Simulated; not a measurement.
# Cu2Bi4S8K2, a composed functional: a self-consistent calculation at fixed positions

Program: an electronic-structure code (development build), plane waves with its own PAW datasets. The cell matches entry 1527007 of the Crystallography Open Database, at 0.963 times its volume per atom.

## Input

Lengths are in Å, energies in eV and positions fractional. Keys for the starting density, mixing and convergence are left out.

```yaml
crystal:
  lattice:
    - [1.98834537, 6.7984793, 0.0]
    - [1.98834537, -6.7984793, 0.0]
    - [0.0, 0.0, -14.07981356]
  atoms:
    - { symbol: Cu, position: [0.1484, 0.8516, 0.5202] }
    - { symbol: Cu, position: [0.8516, 0.1484, 0.0202] }
    - { symbol: Bi, position: [0.38567, 0.61433, 0.82351] }
    - { symbol: Bi, position: [0.61433, 0.38567, 0.32351] }
    - { symbol: S, position: [0.2556, 0.7444, 0.368] }
    - { symbol: S, position: [0.7444, 0.2556, 0.868] }
    - { symbol: S, position: [0.2681, 0.7319, 0.637] }
    - { symbol: S, position: [0.7319, 0.2681, 0.137] }
    - { symbol: Bi, position: [0.65449, 0.34551, 0.70689] }
    - { symbol: Bi, position: [0.34551, 0.65449, 0.20689] }
    - { symbol: S, position: [0.0168, 0.9832, 0.7745] }
    - { symbol: S, position: [0.9832, 0.0168, 0.2745] }
    - { symbol: K, position: [0.1122, 0.8878, 0.9955] }
    - { symbol: K, position: [0.8878, 0.1122, 0.4955] }
    - { symbol: S, position: [0.4318, 0.5682, 0.0001] }
    - { symbol: S, position: [0.5682, 0.4318, 0.5001] }
kpoints:
  mp_grid: { grid: [5, 5, 2], shift: [0.0, 0.0, 0.0] }
magnetization:
  spin_polarized: true
scf:
  occupations: { method: fermi_dirac, width: 0.0458 }
hamiltonian:
  pseudopotentials: { kind: paw }
  xc:
    exchange: { pbe: { weight: 1.0, kappa: 1.294, mu: 0.1334 } }
    correlation: { lyp: 1.0 }
total_charge: 2
basis:
  ecutwfc: 420
```

## Result

- Free energy: -72262.8168 eV per cell, -4516.4260 eV per atom (its zero depends on the PAW datasets)
- Energy extrapolated to zero smearing: -72262.7732 eV per cell
- Valence electrons: 162
- k-points at the start of the run: 18
- Spin: collinear, with every site's spin moment under 0.01 μB

Electrons near each atom are the smooth valence density's integral over a sphere (radii in Å: Cu 1.40, Bi 1.40, S 1.32, K 1.40). The spheres may overlap, only waves up to 11 Å⁻¹ are summed, and the values aren't ionic charges.

| Atom | Electrons |
|---|---|
| Cu 1 | 18.59 |
| Cu 2 | 18.59 |
| Bi 3 | 12.63 |
| Bi 4 | 12.63 |
| S 5 | 5.28 |
| S 6 | 5.28 |
| S 7 | 5.28 |
| S 8 | 5.28 |
| Bi 9 | 12.66 |
| Bi 10 | 12.66 |
| S 11 | 5.22 |
| S 12 | 5.22 |
| K 13 | 7.83 |
| K 14 | 7.83 |
| S 15 | 5.34 |
| S 16 | 5.34 |

Long-wave Fourier components of the smooth valence density, as its integral over the cell times exp(-iG·r), in electrons:

| h k l | d, Å | Re | Im |
|---|---|---|---|
| 0 0 2 | 7.040 | 10.5 | 2.42 |
| 1 -1 0 | 6.798 | -17.2 | 0.00 |
| 1 -1 1 | 6.122 | 5.85 | 40.8 |
| 1 -1 -1 | 6.122 | -5.85 | 40.8 |
| 1 -1 2 | 4.890 | -2.56 | 11.5 |
| 1 -1 -2 | 4.890 | -2.56 | -11.5 |
| 1 -1 3 | 3.862 | 1.56 | -7.82 |
| 1 -1 -3 | 3.862 | -1.56 | -7.82 |
| 0 1 0 | 3.817 | 2.38 | 0.00 |
| 1 0 0 | 3.817 | 2.38 | 0.00 |
| 0 1 1 | 3.684 | -0.41 | -13.9 |
| 0 1 -1 | 3.684 | 0.41 | -13.9 |
| 1 0 1 | 3.684 | 0.41 | 13.9 |
| 1 0 -1 | 3.684 | -0.41 | 13.9 |

This state isn't known to be the ground state.
